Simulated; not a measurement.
# Gd3N7Pd2, a composed functional: a self-consistent calculation at fixed positions

Program: an electronic-structure code (development build), plane waves with its own PAW datasets. The cell is a known structure type with other elements put in, then strained and with its atoms displaced. It was generated, and needn't be a real material.

## Input

Lengths are in Å, energies in eV and positions fractional. Keys for the starting density, mixing and convergence are left out.

```yaml
crystal:
  lattice:
    - [2.563238, 4.434408, -0.033193]
    - [-2.653375, 4.486449, -0.027174]
    - [0.020537, -3.028674, 8.379041]
  atoms:
    - { symbol: Gd, position: [0.997741, 0.998166, 0.998506] }
    - { symbol: Gd, position: [0.158528, 0.139272, 0.43214] }
    - { symbol: Gd, position: [0.871785, 0.858329, 0.576073] }
    - { symbol: "N", position: [0.582854, 0.072162, 0.255549] }
    - { symbol: "N", position: [0.556634, 0.588456, 0.24943] }
    - { symbol: "N", position: [0.08375, 0.585489, 0.253648] }
    - { symbol: "N", position: [0.43205, 0.913319, 0.747037] }
    - { symbol: "N", position: [0.898545, 0.444312, 0.744806] }
    - { symbol: "N", position: [0.411858, 0.428623, 0.746341] }
    - { symbol: "N", position: [0.502744, 0.500944, 0.513754] }
    - { symbol: Pd, position: [0.330888, 0.313458, 0.00342] }
    - { symbol: Pd, position: [0.67223, 0.67452, 0.9909] }
kpoints:
  mp_grid: { grid: [4, 4, 2], shift: [0.0, 0.5, 0.5] }
magnetization:
  spin_polarized: false
scf:
  occupations: { method: fermi_dirac }
  lower_state_search: "off"
hamiltonian:
  pseudopotentials: { kind: paw }
  xc:
    exchange: { pbe: { weight: 1.0, kappa: 1.136, mu: 0.1138 } }
    correlation: pbe
basis:
  ecutwfc: 420
```

## Result

- Free energy: -43999.6021 eV per cell, -3666.6335 eV per atom (its zero depends on the PAW datasets)
- Energy extrapolated to zero smearing: -43998.3032 eV per cell
- Valence electrons: 125
- k-points at the start of the run: 16
- Spin: not polarised

Electrons near each atom are the smooth valence density's integral over a sphere (radii in Å: Gd 1.40, N 1.02, Pd 1.40). The spheres may overlap, only waves up to 11 Å⁻¹ are summed, and the values aren't ionic charges.

| Atom | Electrons |
|---|---|
| Gd 1 | 15.75 |
| Gd 2 | 15.69 |
| Gd 3 | 15.70 |
| N 4 | 4.22 |
| N 5 | 4.20 |
| N 6 | 4.21 |
| N 7 | 4.24 |
| N 8 | 4.22 |
| N 9 | 4.22 |
| N 10 | 4.20 |
| Pd 11 | 17.05 |
| Pd 12 | 17.06 |

Long-wave Fourier components of the smooth valence density, as its integral over the cell times exp(-iG·r), in electrons:

| h k l | d, Å | Re | Im |
|---|---|---|---|
| 0 0 1 | 8.358 | 15.3 | 1.92 |
| 0 1 0 | 4.466 | 6.81 | 1.26 |
| 1 1 -1 | 4.401 | 0.76 | -0.79 |
| 1 0 0 | 4.388 | 4.16 | -1.23 |
| 0 1 -1 | 4.277 | -3.40 | 0.68 |
| 1 0 -1 | 4.217 | -3.84 | 1.12 |
| 1 1 0 | 4.184 | -9.38 | 0.68 |
| 0 0 2 | 4.179 | 37.3 | -0.42 |
| 0 1 1 | 3.670 | -14.9 | -0.96 |
| 1 1 -2 | 3.657 | -18.9 | 1.33 |
| 1 0 1 | 3.621 | -16.5 | 2.38 |
| 0 1 -2 | 3.374 | 0.66 | -2.57 |
| 1 0 -2 | 3.349 | -0.83 | 0.11 |
| 1 1 1 | 3.311 | -5.30 | 0.12 |

This state isn't known to be the ground state.
